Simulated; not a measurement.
# Cr4Sb4, r2SCAN: a self-consistent calculation at fixed positions

Program: an electronic-structure code (development build), plane waves with its own PAW datasets. The cell is a slab in vacuum. It was generated, and needn't be a real material.

## Input

Lengths are in Å, energies in eV and positions fractional. Keys for the starting density, mixing and convergence are left out.

```yaml
crystal:
  lattice:
    - [3.986831, 0.0, 0.0]
    - [-2.258403, 6.377793, 0.0]
    - [0.0, 0.0, 21.48254]
  atoms:
    - { symbol: Cr, position: [0.265056, 0.773767, 0.105408] }
    - { symbol: Cr, position: [0.617338, 0.48791, 0.250769] }
    - { symbol: Cr, position: [0.080138, 0.400159, 0.035286] }
    - { symbol: Cr, position: [0.441734, 0.118666, 0.177849] }
    - { symbol: Sb, position: [0.480541, 0.169886, 0.04975] }
    - { symbol: Sb, position: [0.840307, 0.839125, 0.187069] }
    - { symbol: Sb, position: [0.751732, 0.693012, 0.030622] }
    - { symbol: Sb, position: [0.130205, 0.411051, 0.165633] }
kpoints:
  mp_grid: { grid: [5, 3, 1], shift: [0.0, 0.0, 0.0] }
magnetization:
  spin_polarized: false
scf:
  occupations: { method: gaussian, width: 0.0418 }
  lower_state_search: "off"
hamiltonian:
  pseudopotentials: { kind: paw }
  xc: r2scan
basis:
  ecutwfc: 500
```

## Result

- Free energy: -39516.5026 eV per cell, -4939.5628 eV per atom (its zero depends on the PAW datasets)
- Energy extrapolated to zero smearing: -39516.4944 eV per cell
- Valence electrons: 116
- k-points at the start of the run: 8
- Spin: not polarised

Electrons near each atom are the smooth valence density's integral over a sphere (radii in Å: Cr 1.40, Sb 1.40). The spheres may overlap, only waves up to 11 Å⁻¹ are summed, and the values aren't ionic charges.

| Atom | Electrons |
|---|---|
| Cr 1 | 13.52 |
| Cr 2 | 13.03 |
| Cr 3 | 13.38 |
| Cr 4 | 13.29 |
| Sb 5 | 13.28 |
| Sb 6 | 13.30 |
| Sb 7 | 13.19 |
| Sb 8 | 13.23 |

Long-wave Fourier components of the smooth valence density, as the integral over the cell of the density times exp(-iG·r), in electrons:

| h k l | d, Å | Re | Im |
|---|---|---|---|
| 0 0 1 | 21.483 | 72.3 | -71.7 |
| 0 0 2 | 10.741 | 1.45 | -65.7 |
| 0 0 3 | 7.161 | -14.3 | -17.6 |
| 0 1 0 | 6.378 | -13.9 | 0.51 |
| 0 1 1 | 6.114 | -5.34 | 8.01 |
| 0 1 -1 | 6.114 | -6.20 | -6.48 |
| 0 1 2 | 5.484 | 1.29 | -1.67 |
| 0 1 -2 | 5.484 | -2.41 | 2.21 |
| 0 0 4 | 5.371 | 12.3 | -0.94 |
| 0 1 3 | 4.763 | -9.78 | -7.57 |
| 0 1 -3 | 4.763 | -15.1 | 3.15 |
| 0 0 5 | 4.296 | 24.6 | -18.6 |
| 0 1 4 | 4.108 | -15.4 | 4.17 |
| 0 1 -4 | 4.108 | -17.5 | -15.1 |

This state isn't known to be the ground state. Spin polarisation was switched off, and a magnetic state may lie much lower.
